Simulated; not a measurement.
# Ta2Nd2C8, a composed functional: a self-consistent calculation at fixed positions

Program: an electronic-structure code (development build), plane waves with its own PAW datasets. The cell is a known structure type with other elements put in, at an estimated volume. It was generated, and needn't be a real material.

## Input

Lengths are in Å, energies in eV and positions fractional. Keys for the starting density, mixing and convergence are left out.

```yaml
crystal:
  lattice:
    - [0.0, 5.34556, 0.0]
    - [5.34556, 0.0, 0.0]
    - [2.67278, 2.67278, -5.744547]
  atoms:
    - { symbol: Ta, position: [0.375, 0.125, 0.75] }
    - { symbol: Ta, position: [0.625, 0.875, 0.25] }
    - { symbol: Nd, position: [0.875, 0.625, 0.75] }
    - { symbol: Nd, position: [0.125, 0.375, 0.25] }
    - { symbol: C, position: [0.2107, 0.3768, 0.5768] }
    - { symbol: C, position: [0.8768, 0.2125, 0.0768] }
    - { symbol: C, position: [0.7125, 0.0464, 0.5768] }
    - { symbol: C, position: [0.5464, 0.7107, 0.0768] }
    - { symbol: C, position: [0.7893, 0.6232, 0.4232] }
    - { symbol: C, position: [0.1232, 0.7875, 0.9232] }
    - { symbol: C, position: [0.2875, 0.9536, 0.4232] }
    - { symbol: C, position: [0.4536, 0.2893, 0.9232] }
kpoints:
  mp_grid: { grid: [4, 4, 3], shift: [0.5, 0.5, 0.5] }
magnetization:
  spin_polarized: false
scf:
  occupations: { method: fermi_dirac }
  lower_state_search: "off"
hamiltonian:
  pseudopotentials: { kind: paw }
  xc:
    exchange: { pbe: { weight: 1.0, kappa: 0.734, mu: 0.1545 } }
    correlation: lyp
basis:
  ecutwfc: 420
```

## Result

- Free energy: -36112.3692 eV per cell, -3009.3641 eV per atom (its zero depends on the PAW datasets)
- Energy extrapolated to zero smearing: -36112.0883 eV per cell
- Valence electrons: 86
- k-points at the start of the run: 24
- Spin: not polarised

Electrons near each atom are the smooth valence density's integral over a sphere (radii in Å: Ta 1.40, Nd 1.40, C 1.06). The spheres may overlap, only waves up to 11 Å⁻¹ are summed, and the values aren't ionic charges.

| Atom | Electrons |
|---|---|
| Ta 1 | 12.53 |
| Ta 2 | 12.53 |
| Nd 3 | 11.78 |
| Nd 4 | 11.78 |
| C 5 | 3.70 |
| C 6 | 3.70 |
| C 7 | 3.70 |
| C 8 | 3.70 |
| C 9 | 3.70 |
| C 10 | 3.70 |
| C 11 | 3.70 |
| C 12 | 3.70 |

Long-wave Fourier components of the smooth valence density, as its integral over the cell times exp(-iG·r), in electrons:

| h k l | d, Å | Re | Im |
|---|---|---|---|
| 0 1 0 | 4.847 | 0.99 | 0.00 |
| 0 1 1 | 4.847 | 0.99 | 0.00 |
| 1 0 0 | 4.847 | -0.99 | 0.00 |
| 1 0 1 | 4.847 | 0.99 | 0.00 |
| 1 1 0 | 3.158 | -27.9 | 0.00 |
| 1 1 2 | 3.158 | 27.9 | 0.00 |
| 1 -1 1 | 3.158 | 27.9 | 0.00 |
| 1 -1 -1 | 3.158 | -27.9 | 0.00 |
| 0 1 2 | 3.113 | -3.57 | 0.00 |
| 0 1 -1 | 3.113 | -3.57 | 0.00 |
| 1 0 2 | 3.113 | 3.57 | 0.00 |
| 1 0 -1 | 3.113 | -3.58 | 0.00 |
| 0 0 2 | 2.872 | -14.7 | 0.00 |
| 0 2 1 | 2.673 | 10.5 | 0.00 |

This state isn't known to be the ground state.
